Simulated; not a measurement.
# Gd4Y4As4, r2SCAN: a self-consistent calculation at fixed positions

Program: an electronic-structure code (development build), plane waves with its own PAW datasets. The cell is a known structure type with other elements put in, at an estimated volume. It was generated, and needn't be a real material.

## Input

Lengths are in Å, energies in eV and positions fractional. Keys for the starting density, mixing and convergence are left out.

```yaml
crystal:
  lattice:
    - [10.649519, 0.0, 0.0]
    - [0.0, 6.783804, 0.0]
    - [0.0, 0.0, 4.383579]
  atoms:
    - { symbol: Gd, position: [0.4216, 0.2332, 0.25] }
    - { symbol: Gd, position: [0.5784, 0.7668, 0.75] }
    - { symbol: Gd, position: [0.9216, 0.2668, 0.25] }
    - { symbol: Gd, position: [0.0784, 0.7332, 0.75] }
    - { symbol: "Y", position: [0.1647, 0.0328, 0.25] }
    - { symbol: "Y", position: [0.8353, 0.9672, 0.75] }
    - { symbol: "Y", position: [0.6647, 0.4672, 0.25] }
    - { symbol: "Y", position: [0.3353, 0.5328, 0.75] }
    - { symbol: As, position: [0.469, 0.096, 0.75] }
    - { symbol: As, position: [0.531, 0.904, 0.25] }
    - { symbol: As, position: [0.969, 0.404, 0.75] }
    - { symbol: As, position: [0.031, 0.596, 0.25] }
kpoints:
  mp_grid: { grid: [2, 3, 4], shift: [0.5, 0.5, 0.0] }
magnetization:
  spin_polarized: false
scf:
  occupations: { method: fermi_dirac }
hamiltonian:
  pseudopotentials: { kind: paw }
  xc: r2scan
basis:
  ecutwfc: 500
```

## Result

- Free energy: -72238.5694 eV per cell, -6019.8808 eV per atom (its zero depends on the PAW datasets)
- Energy extrapolated to zero smearing: -72238.2570 eV per cell
- Valence electrons: 176
- k-points at the start of the run: 6
- Spin: not polarised

Electrons near each atom are the smooth valence density's integral over a sphere (radii in Å: Gd 1.40, Y 1.40, As 1.40). The spheres may overlap, only waves up to 11 Å⁻¹ are summed, and the values aren't ionic charges.

| Atom | Electrons |
|---|---|
| Gd 1 | 16.51 |
| Gd 2 | 16.51 |
| Gd 3 | 16.51 |
| Gd 4 | 16.51 |
| Y 5 | 8.88 |
| Y 6 | 8.88 |
| Y 7 | 8.88 |
| Y 8 | 8.88 |
| As 9 | 14.58 |
| As 10 | 14.58 |
| As 11 | 14.58 |
| As 12 | 14.58 |

Long-wave Fourier components of the smooth valence density, as its integral over the cell times exp(-iG·r), in electrons:

| h k l | d, Å | Re | Im |
|---|---|---|---|
| 1 1 0 | 5.722 | -31.3 | 0.00 |
| 1 -1 0 | 5.722 | -31.3 | 0.00 |
| 2 0 0 | 5.325 | 65.3 | 0.00 |
| 2 1 0 | 4.189 | 49.4 | 0.00 |
| 2 -1 0 | 4.189 | -49.4 | 0.00 |
| 0 1 1 | 3.682 | -28.1 | 0.00 |
| 0 1 -1 | 3.682 | 28.1 | 0.00 |
| 1 1 1 | 3.480 | -15.6 | 0.00 |
| 1 1 -1 | 3.480 | 15.6 | 0.00 |
| 1 -1 1 | 3.480 | -15.6 | 0.00 |
| 1 -1 -1 | 3.480 | 15.6 | 0.00 |
| 0 2 0 | 3.392 | -8.45 | 0.00 |
| 2 0 1 | 3.384 | 1.40 | 0.00 |
| 2 0 -1 | 3.384 | -1.40 | 0.00 |

This state isn't known to be the ground state.
